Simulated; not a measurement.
# Sc2Co4, PBE: a self-consistent calculation at fixed positions

Program: an electronic-structure code (development build), plane waves with its own PAW datasets. The cell is a slab in vacuum. It was generated, and needn't be a real material.

## Input

Lengths are in Å, energies in eV and positions fractional. Keys for the starting density, mixing and convergence are left out.

```yaml
crystal:
  lattice:
    - [5.001141, 0.0, 0.0]
    - [2.640932, -4.251684, 0.0]
    - [0.0, 0.0, 14.293406]
  atoms:
    - { symbol: Sc, position: [0.055221, 0.088627, 0.04342] }
    - { symbol: Sc, position: [0.368297, 0.441649, 0.120942] }
    - { symbol: Co, position: [0.881496, 0.940626, 0.218622] }
    - { symbol: Co, position: [0.387891, 0.921586, 0.219809] }
    - { symbol: Co, position: [0.893689, 0.431357, 0.218724] }
    - { symbol: Co, position: [0.734433, 0.745377, 0.087263] }
kpoints:
  mp_grid: { grid: [4, 4, 1], shift: [0.5, 0.0, 0.0] }
magnetization:
  spin_polarized: false
scf:
  occupations: { method: fermi_dirac }
  lower_state_search: "off"
hamiltonian:
  pseudopotentials: { kind: paw }
  xc: pbe
basis:
  ecutwfc: 420
```

## Result

- Free energy: -24772.0414 eV per cell, -4128.6736 eV per atom (its zero depends on the PAW datasets)
- Energy extrapolated to zero smearing: -24771.8158 eV per cell
- Valence electrons: 90
- k-points at the start of the run: 8
- Spin: not polarised

Electrons near each atom are the smooth valence density's integral over a sphere (radii in Å: Sc 1.40, Co 1.39). The spheres may overlap, only waves up to 11 Å⁻¹ are summed, and the values aren't ionic charges.

| Atom | Electrons |
|---|---|
| Sc 1 | 9.40 |
| Sc 2 | 9.52 |
| Co 3 | 16.60 |
| Co 4 | 16.60 |
| Co 5 | 16.64 |
| Co 6 | 16.66 |

Long-wave Fourier components of the smooth valence density, as its integral over the cell times exp(-iG·r), in electrons:

| h k l | d, Å | Re | Im |
|---|---|---|---|
| 0 0 1 | 14.293 | 41.9 | -68.3 |
| 0 0 2 | 7.147 | -28.3 | -47.3 |
| 0 0 3 | 4.764 | -25.7 | 9.55 |
| 1 1 0 | 4.373 | -12.2 | -14.0 |
| 0 1 0 | 4.252 | 11.8 | 13.6 |
| 1 0 0 | 4.248 | 11.5 | 15.2 |
| 1 1 1 | 4.181 | -17.1 | 4.80 |
| 1 1 -1 | 4.181 | 4.07 | -14.1 |
| 0 1 1 | 4.075 | 13.3 | -1.79 |
| 0 1 -1 | 4.075 | -7.14 | 16.7 |
| 1 0 1 | 4.072 | 15.9 | -0.87 |
| 1 0 -1 | 4.072 | -7.56 | 15.7 |
| 1 1 2 | 3.730 | -0.04 | 15.5 |
| 1 1 -2 | 3.730 | 5.13 | -2.55 |

This state isn't known to be the ground state.
